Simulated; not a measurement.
# Ga2O6V2, RPBE +U: a self-consistent calculation at fixed positions

Program: an electronic-structure code (development build), plane waves with its own PAW datasets. The cell is a known structure type with other elements put in, at an estimated volume. It was generated, and needn't be a real material.

## Input

Lengths are in Å, energies in eV and positions fractional. Keys for the starting density, mixing and convergence are left out.

```yaml
crystal:
  lattice:
    - [2.45405, 4.250535, 0.0]
    - [-2.45405, 4.250535, 0.0]
    - [0.0, -2.83369, 5.12311]
  atoms:
    - { symbol: Ga, position: [0.25, 0.25, 0.75] }
    - { symbol: Ga, position: [0.75, 0.75, 0.25] }
    - { symbol: O, position: [0.95, 0.25, 0.75] }
    - { symbol: O, position: [0.55, 0.95, 0.75] }
    - { symbol: O, position: [0.25, 0.55, 0.75] }
    - { symbol: O, position: [0.05, 0.75, 0.25] }
    - { symbol: O, position: [0.45, 0.05, 0.25] }
    - { symbol: O, position: [0.75, 0.45, 0.25] }
    - { symbol: V, position: [0.0, 0.0, 0.0] }
    - { symbol: V, position: [0.5, 0.5, 0.5] }
kpoints:
  mp_grid: { grid: [5, 5, 4], shift: [0.0, 0.0, 0.0] }
magnetization:
  spin_polarized: true
scf:
  occupations: { method: fermi_dirac }
hamiltonian:
  pseudopotentials: { kind: paw }
  xc: rpbe
  hubbard:
    projectors: atomic
    sites: [{ species: V, l: d, u_eff: 3.97 }]
    double_counting: amf
basis:
  ecutwfc: 420
```

## Result

- Free energy: -16816.7777 eV per cell, -1681.6778 eV per atom (its zero depends on the PAW datasets)
- Energy extrapolated to zero smearing: -16816.7777 eV per cell
- Valence electrons: 88
- k-points at the start of the run: 33
- Spin: collinear, with every site's spin moment under 0.01 μB

Electrons near each atom are the smooth valence density's integral over a sphere (radii in Å: Ga 1.40, O 0.95, V 1.40). The spheres may overlap, only waves up to 11 Å⁻¹ are summed, and the values aren't ionic charges.

| Atom | Electrons |
|---|---|
| Ga 1 | 17.43 |
| Ga 2 | 17.43 |
| O 3 | 6.06 |
| O 4 | 6.06 |
| O 5 | 6.06 |
| O 6 | 6.06 |
| O 7 | 6.06 |
| O 8 | 6.06 |
| V 9 | 12.03 |
| V 10 | 12.03 |

Long-wave Fourier components of the smooth valence density, as its integral over the cell times exp(-iG·r), in electrons:

| h k l | d, Å | Re | Im |
|---|---|---|---|
| 0 1 -1 | 3.720 | -5.01 | 0.00 |
| 1 0 -1 | 3.720 | -5.01 | 0.00 |
| 1 1 0 | 3.720 | -5.01 | 0.00 |
| 0 1 1 | 2.850 | 36.7 | 0.00 |
| 1 0 1 | 2.850 | 36.7 | 0.00 |
| 1 1 -2 | 2.850 | 36.7 | 0.00 |
| 0 0 2 | 2.562 | -26.3 | 0.00 |
| 1 2 -1 | 2.454 | 18.8 | 0.00 |
| 1 -1 0 | 2.454 | 18.8 | 0.00 |
| 2 1 -1 | 2.454 | 18.8 | 0.00 |
| 1 2 0 | 2.213 | -17.5 | 0.00 |
| 1 -1 1 | 2.213 | -17.5 | 0.00 |
| 1 -1 -1 | 2.213 | 17.5 | 0.00 |
| 2 1 0 | 2.213 | 17.5 | 0.00 |

This state isn't known to be the ground state.
